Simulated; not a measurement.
# RbP, PBE: a self-consistent calculation at fixed positions

Program: an electronic-structure code (development build), plane waves with its own PAW datasets. The cell is a known structure type with other elements put in, then strained and with its atoms displaced. It was generated, and needn't be a real material.

## Input

Lengths are in Å, energies in eV and positions fractional. Keys for the starting density, mixing and convergence are left out.

```yaml
crystal:
  lattice:
    - [3.921259, -0.039285, 0.019232]
    - [-1.994651, 3.524917, 0.058545]
    - [0.019041, 0.077924, 3.928961]
  atoms:
    - { symbol: Rb, position: [0.964931, 0.985308, 0.928145] }
    - { symbol: P, position: [0.318482, 0.641301, 0.557021] }
kpoints:
  mp_grid: { grid: [5, 5, 5], shift: [0.0, 0.0, 0.0] }
magnetization:
  spin_polarized: false
scf:
  occupations: { method: fermi_dirac }
  lower_state_search: "off"
hamiltonian:
  pseudopotentials: { kind: paw }
  xc: pbe
basis:
  ecutwfc: 420
```

## Result

- Free energy: -4020.1833 eV per cell, -2010.0916 eV per atom (its zero depends on the PAW datasets)
- Energy extrapolated to zero smearing: -4020.1206 eV per cell
- Valence electrons: 14
- k-points at the start of the run: 63
- Spin: not polarised

Electrons near each atom are the smooth valence density's integral over a sphere (radii in Å: Rb 1.40, P 1.39). The spheres may overlap, only waves up to 11 Å⁻¹ are summed, and the values aren't ionic charges.

| Atom | Electrons |
|---|---|
| Rb 1 | 7.65 |
| P 2 | 4.18 |

Long-wave Fourier components of the smooth valence density, as its integral over the cell times exp(-iG·r), in electrons:

| h k l | d, Å | Re | Im |
|---|---|---|---|
| 0 0 1 | 3.926 | 2.35 | 3.35 |
| 0 1 0 | 3.503 | 3.42 | 2.30 |
| 1 -1 0 | 3.451 | 3.82 | 2.70 |
| 1 0 0 | 3.392 | 3.73 | -1.00 |
| 0 1 1 | 2.667 | 3.38 | 0.65 |
| 1 -1 -1 | 2.605 | 4.08 | -1.78 |
| 1 0 1 | 2.603 | 3.56 | 2.85 |
| 1 -1 1 | 2.579 | 2.87 | 0.70 |
| 0 1 -1 | 2.564 | 4.08 | -1.63 |
| 1 0 -1 | 2.532 | 3.20 | 0.28 |
| 1 -2 0 | 2.024 | 2.25 | -0.01 |
| 1 1 0 | 1.989 | 2.04 | 0.63 |
| 0 0 2 | 1.963 | 1.23 | 1.18 |
| 2 -1 0 | 1.960 | 1.92 | 0.59 |

This state isn't known to be the ground state.
